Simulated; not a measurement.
# NdYO4, r2SCAN: a self-consistent calculation at fixed positions

Program: an electronic-structure code (development build), plane waves with its own PAW datasets. The cell is a known structure type with other elements put in, then strained and with its atoms displaced. It was generated, and needn't be a real material.

## Input

Lengths are in Å, energies in eV and positions fractional. Keys for the starting density, mixing and convergence are left out.

```yaml
crystal:
  lattice:
    - [2.761285, 2.90605, -0.044007]
    - [2.662666, -2.814085, -0.016407]
    - [0.063486, 0.027047, -5.658203]
  atoms:
    - { symbol: Nd, position: [0.003981, 0.010647, 0.010615] }
    - { symbol: "Y", position: [0.497781, 0.536804, 0.498638] }
    - { symbol: O, position: [0.507508, 0.007827, 0.755157] }
    - { symbol: O, position: [0.994466, 0.491408, 0.251859] }
    - { symbol: O, position: [0.503581, 0.998734, 0.252697] }
    - { symbol: O, position: [0.979979, 0.487214, 0.753547] }
kpoints:
  mp_grid: { grid: [5, 5, 3], shift: [0.0, 0.5, 0.5] }
magnetization:
  spin_polarized: false
scf:
  occupations: { method: fermi_dirac }
  lower_state_search: standard
hamiltonian:
  pseudopotentials: { kind: paw }
  xc: r2scan
total_charge: 1
basis:
  ecutwfc: 500
```

## Result

- Free energy: -13493.0001 eV per cell, -2248.8333 eV per atom (its zero depends on the PAW datasets)
- Energy extrapolated to zero smearing: -13492.9103 eV per cell
- Valence electrons: 48
- k-points at the start of the run: 38
- Spin: not polarised

Electrons near each atom are the smooth valence density's integral over a sphere (radii in Å: Nd 1.40, Y 1.40, O 0.95). The spheres may overlap, only waves up to 11 Å⁻¹ are summed, and the values aren't ionic charges.

| Atom | Electrons |
|---|---|
| Nd 1 | 11.26 |
| Y 2 | 8.68 |
| O 3 | 5.49 |
| O 4 | 5.53 |
| O 5 | 5.54 |
| O 6 | 5.49 |

Long-wave Fourier components of the smooth valence density, as its integral over the cell times exp(-iG·r), in electrons:

| h k l | d, Å | Re | Im |
|---|---|---|---|
| 0 0 1 | 5.657 | 2.45 | -0.80 |
| 1 0 0 | 4.002 | 1.68 | 0.88 |
| 0 1 0 | 3.869 | 1.86 | 0.06 |
| 1 0 1 | 3.303 | 12.3 | -0.53 |
| 1 0 -1 | 3.233 | 13.1 | 0.37 |
| 0 1 1 | 3.208 | 12.7 | -2.17 |
| 0 1 -1 | 3.179 | 11.9 | -1.33 |
| 1 -1 0 | 2.859 | -6.53 | 1.48 |
| 0 0 2 | 2.829 | -6.45 | 0.01 |
| 1 1 0 | 2.710 | -6.49 | -2.30 |
| 1 -1 1 | 2.561 | 1.18 | -1.19 |
| 1 -1 -1 | 2.542 | 0.34 | -0.53 |
| 1 1 1 | 2.466 | 0.72 | 0.21 |
| 1 1 -1 | 2.423 | 0.49 | 0.68 |

This state isn't known to be the ground state.
